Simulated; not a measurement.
# Zr4Te4, RPBE: a self-consistent calculation at fixed positions

Program: an electronic-structure code (development build), plane waves with its own PAW datasets. The cell is a slab in vacuum. It was generated, and needn't be a real material.

## Input

Lengths are in Å, energies in eV and positions fractional. Keys for the starting density, mixing and convergence are left out.

```yaml
crystal:
  lattice:
    - [3.7345, 0.0, 0.0]
    - [2.162561, 5.044052, 0.0]
    - [0.0, 0.0, 24.93182445]
  atoms:
    - { symbol: Zr, position: [0.456611, 0.685456, 0.34092972] }
    - { symbol: Zr, position: [0.714155, 0.117874, 0.44115446] }
    - { symbol: Zr, position: [0.00914, 0.529111, 0.54464305] }
    - { symbol: Zr, position: [0.278297, 0.951868, 0.64381188] }
    - { symbol: Te, position: [0.165794, 0.247061, 0.36281612] }
    - { symbol: Te, position: [0.474198, 0.667873, 0.46097132] }
    - { symbol: Te, position: [0.649067, 0.097486, 0.55626877] }
    - { symbol: Te, position: [0.973992, 0.523336, 0.65907028] }
kpoints:
  mp_grid: { grid: [5, 4, 1], shift: [0.0, 0.5, 0.0] }
magnetization:
  spin_polarized: false
scf:
  occupations: { method: fermi_dirac }
  lower_state_search: "off"
hamiltonian:
  pseudopotentials: { kind: paw }
  xc: rpbe
efield:
  axis: 3
  dipole_correction: true
  amplitude: 0.188
basis:
  ecutwfc: 420
```

## Result

- Free energy: -44721.3588 eV per cell, -5590.1698 eV per atom (its zero depends on the PAW datasets)
- Energy extrapolated to zero smearing: -44721.2523 eV per cell
- Valence electrons: 112
- k-points at the start of the run: 10
- Spin: not polarised

Electrons near each atom are the smooth valence density's integral over a sphere (radii in Å: Zr 1.40, Te 1.40). The spheres may overlap, only waves up to 11 Å⁻¹ are summed, and the values aren't ionic charges.

| Atom | Electrons |
|---|---|
| Zr 1 | 9.91 |
| Zr 2 | 10.12 |
| Zr 3 | 10.14 |
| Zr 4 | 9.99 |
| Te 5 | 14.35 |
| Te 6 | 14.33 |
| Te 7 | 14.37 |
| Te 8 | 14.27 |

Long-wave Fourier components of the smooth valence density, as the integral over the cell of the density times exp(-iG·r), in electrons:

| h k l | d, Å | Re | Im |
|---|---|---|---|
| 0 0 1 | 24.932 | -85.3 | 1.25 |
| 0 0 2 | 12.466 | 27.3 | -0.63 |
| 0 0 3 | 8.311 | 17.4 | -1.35 |
| 0 0 4 | 6.233 | -22.7 | 2.09 |
| 0 1 0 | 5.044 | -5.63 | -0.78 |
| 0 0 5 | 4.986 | 0.02 | 0.04 |
| 0 1 1 | 4.944 | -1.97 | 0.31 |
| 0 1 -1 | 4.944 | 5.94 | 2.51 |
| 0 1 2 | 4.676 | 8.84 | -1.72 |
| 0 1 -2 | 4.676 | 0.13 | -1.32 |
| 0 1 3 | 4.312 | -5.04 | 1.49 |
| 0 1 -3 | 4.312 | -5.91 | -4.86 |
| 0 0 6 | 4.155 | 18.7 | -3.34 |
| 0 1 4 | 3.921 | -10.5 | 2.90 |

This state isn't known to be the ground state.
